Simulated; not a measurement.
# Sm6S8, PBE: a self-consistent calculation at fixed positions

Program: an electronic-structure code (development build), plane waves with its own PAW datasets. The cell is disordered. It was generated, and needn't be a real material.

## Input

Lengths are in Å, energies in eV and positions fractional. Keys for the starting density, mixing and convergence are left out.

```yaml
crystal:
  lattice:
    - [5.917247, 0.838731, -1.152144]
    - [0.188346, 7.493559, 1.069375]
    - [-0.828165, -1.790135, 7.192365]
  atoms:
    - { symbol: Sm, position: [0.469526, 0.36599, 0.344146] }
    - { symbol: Sm, position: [0.916463, 0.727797, 0.35857] }
    - { symbol: Sm, position: [0.904291, 0.317022, 0.079778] }
    - { symbol: Sm, position: [0.02132, 0.387435, 0.652139] }
    - { symbol: Sm, position: [0.201846, 0.955786, 0.76943] }
    - { symbol: Sm, position: [0.757951, 0.76082, 0.82933] }
    - { symbol: S, position: [0.189318, 0.649442, 0.107672] }
    - { symbol: S, position: [0.540035, 0.603198, 0.050383] }
    - { symbol: S, position: [0.498213, 0.457173, 0.757893] }
    - { symbol: S, position: [0.743162, 0.136652, 0.712376] }
    - { symbol: S, position: [0.106572, 0.954517, 0.120414] }
    - { symbol: S, position: [0.497321, 0.931601, 0.153245] }
    - { symbol: S, position: [0.373339, 0.877746, 0.405784] }
    - { symbol: S, position: [0.420949, 0.265198, 0.954428] }
kpoints:
  mp_grid: { grid: [3, 3, 3], shift: [0.0, 0.0, 0.0] }
magnetization:
  spin_polarized: false
scf:
  occupations: { method: fermi_dirac }
  lower_state_search: "off"
hamiltonian:
  pseudopotentials: { kind: paw }
  xc: pbe
basis:
  ecutwfc: 420
```

## Result

- Free energy: -56664.2821 eV per cell, -4047.4487 eV per atom (its zero depends on the PAW datasets)
- Energy extrapolated to zero smearing: -56662.0649 eV per cell
- Valence electrons: 144
- k-points at the start of the run: 14
- Spin: not polarised

Electrons near each atom are the smooth valence density's integral over a sphere (radii in Å: Sm 1.40, S 1.32). The spheres may overlap, only waves up to 11 Å⁻¹ are summed, and the values aren't ionic charges.

| Atom | Electrons |
|---|---|
| Sm 1 | 13.69 |
| Sm 2 | 13.74 |
| Sm 3 | 13.75 |
| Sm 4 | 13.77 |
| Sm 5 | 13.78 |
| Sm 6 | 13.77 |
| S 7 | 5.51 |
| S 8 | 5.53 |
| S 9 | 5.44 |
| S 10 | 5.31 |
| S 11 | 5.56 |
| S 12 | 5.42 |
| S 13 | 5.35 |
| S 14 | 5.41 |

Long-wave Fourier components of the smooth valence density, as the integral over the cell of the density times exp(-iG·r), in electrons:

| h k l | d, Å | Re | Im |
|---|---|---|---|
| 0 1 0 | 7.488 | -9.18 | 3.45 |
| 0 0 1 | 7.042 | 11.4 | 4.56 |
| 1 0 0 | 5.726 | 10.4 | 3.17 |
| 1 0 -1 | 5.339 | -0.16 | -4.45 |
| 0 1 -1 | 5.304 | 2.73 | -9.20 |
| 0 1 1 | 4.971 | 6.34 | 8.29 |
| 1 1 0 | 4.802 | -4.06 | -6.52 |
| 1 1 -1 | 4.688 | -8.38 | -7.05 |
| 1 -1 0 | 4.332 | 5.10 | -15.4 |
| 1 -1 -1 | 4.071 | 7.15 | 2.26 |
| 1 0 1 | 3.885 | -1.66 | 11.5 |
| 0 2 0 | 3.744 | -13.5 | 32.6 |
| 1 0 -2 | 3.536 | 4.39 | 20.1 |
| 0 0 2 | 3.521 | -18.6 | 4.02 |

This state isn't known to be the ground state. Spin polarisation was switched off, and a magnetic state may lie much lower.
